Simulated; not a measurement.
# Zr8O16, PBEsol +U: a self-consistent calculation at fixed positions

Program: an electronic-structure code (development build), plane waves with its own PAW datasets. The cell is a crystal's, with a point defect. It was generated, and needn't be a real material.

## Input

Lengths are in Å, energies in eV and positions fractional. Keys for the starting density, mixing and convergence are left out.

```yaml
crystal:
  lattice:
    - [0.0, 5.05264127, 5.05264127]
    - [5.05264127, 0.0, 5.05264127]
    - [5.05264127, 5.05264127, 0.0]
  atoms:
    - { symbol: Zr, position: [0.007312397, 0.007312397, 0.007312397] }
    - { symbol: Zr, position: [0.007312397, 0.007312397, 0.478062809] }
    - { symbol: Zr, position: [0.007312397, 0.478062809, 0.007312397] }
    - { symbol: Zr, position: [0.0, 0.5, 0.5] }
    - { symbol: Zr, position: [0.478062809, 0.007312397, 0.007312397] }
    - { symbol: Zr, position: [0.5, 0.0, 0.5] }
    - { symbol: Zr, position: [0.5, 0.5, 0.0] }
    - { symbol: Zr, position: [0.5, 0.5, 0.5] }
    - { symbol: O, position: [0.125, 0.125, 0.125] }
    - { symbol: O, position: [0.125, 0.125, 0.625] }
    - { symbol: O, position: [0.125, 0.625, 0.125] }
    - { symbol: O, position: [0.125, 0.625, 0.625] }
    - { symbol: O, position: [0.625, 0.125, 0.125] }
    - { symbol: O, position: [0.625, 0.125, 0.625] }
    - { symbol: O, position: [0.625, 0.625, 0.125] }
    - { symbol: O, position: [0.625, 0.625, 0.625] }
    - { symbol: O, position: [0.375, 0.375, 0.375] }
    - { symbol: O, position: [0.375, 0.375, 0.875] }
    - { symbol: O, position: [0.375, 0.875, 0.375] }
    - { symbol: O, position: [0.375, 0.875, 0.875] }
    - { symbol: O, position: [0.875, 0.375, 0.375] }
    - { symbol: O, position: [0.875, 0.375, 0.875] }
    - { symbol: O, position: [0.875, 0.875, 0.375] }
    - { symbol: O, position: [0.875, 0.875, 0.875], spin: 1.0 }
kpoints:
  mp_grid: { grid: [3, 3, 3], shift: [0.0, 0.0, 0.0] }
magnetization:
  spin_polarized: true
scf:
  occupations: { method: fermi_dirac, width: 0.0656 }
hamiltonian:
  pseudopotentials: { kind: paw }
  xc: pbesol
  hubbard:
    projectors: all-electron-ortho-atomic
    sites: [{ species: O, l: p, u_eff: 5.98 }]
basis:
  ecutwfc: 420
total_charge: 1
```

## Result

- Free energy: -42016.6741 eV per cell, -1750.6948 eV per atom (its zero depends on the PAW datasets)
- Energy extrapolated to zero smearing: -42016.6741 eV per cell
- Valence electrons: 191
- k-points at the start of the run: 14 (the crystal's symmetry wasn't imposed)
- Spin: collinear
- Total spin moment of the cell: about 1.1 μB

Electrons near each atom are the smooth valence density's integral over a sphere (radii in Å: Zr 1.40, O 0.95). The spheres may overlap, only waves up to 11 Å⁻¹ are summed, and the values aren't ionic charges. The spin moments are the program's own, from other spheres that don't overlap.

| Atom | Electrons | Spin moment, μB |
|---|---|---|
| Zr 1 | 10.15 | 0.00 |
| Zr 2 | 10.15 | 0.00 |
| Zr 3 | 10.15 | 0.00 |
| Zr 4 | 10.08 | 0.00 |
| Zr 5 | 10.15 | 0.00 |
| Zr 6 | 10.08 | 0.00 |
| Zr 7 | 10.08 | 0.00 |
| Zr 8 | 10.08 | 0.00 |
| O 9 | 6.00 | 0.01 |
| O 10 | 5.84 | 0.00 |
| O 11 | 5.83 | 0.09 |
| O 12 | 5.84 | 0.00 |
| O 13 | 5.84 | 0.00 |
| O 14 | 5.83 | 0.09 |
| O 15 | 5.84 | 0.00 |
| O 16 | 5.86 | 0.00 |
| O 17 | 5.86 | 0.02 |
| O 18 | 5.88 | 0.00 |
| O 19 | 5.88 | 0.00 |
| O 20 | 5.88 | 0.00 |
| O 21 | 5.88 | 0.00 |
| O 22 | 5.88 | 0.00 |
| O 23 | 5.88 | 0.00 |
| O 24 | 5.57 | 0.76 |

Long-wave Fourier components of the smooth valence density, as its integral over the cell times exp(-iG·r), in electrons:

| h k l | d, Å | Re | Im |
|---|---|---|---|
| 0 0 1 | 5.834 | -0.11 | -2.62 |
| 0 1 0 | 5.834 | -0.11 | -2.62 |
| 1 0 0 | 5.834 | -0.11 | -2.62 |
| 1 1 1 | 5.834 | 0.11 | -2.62 |
| 0 1 1 | 5.053 | 0.00 | -3.32 |
| 1 0 1 | 5.053 | 0.00 | -3.17 |
| 1 1 0 | 5.053 | 0.00 | -3.32 |
| 0 1 -1 | 3.573 | 0.04 | 0.00 |
| 1 0 -1 | 3.573 | -0.13 | 0.00 |
| 1 1 2 | 3.573 | -0.04 | 0.00 |
| 1 -1 0 | 3.573 | 0.04 | 0.00 |
| 1 2 1 | 3.573 | 0.13 | 0.00 |
| 2 1 1 | 3.573 | -0.04 | 0.00 |
| 0 1 2 | 3.047 | -0.06 | -0.71 |

This state isn't known to be the ground state.
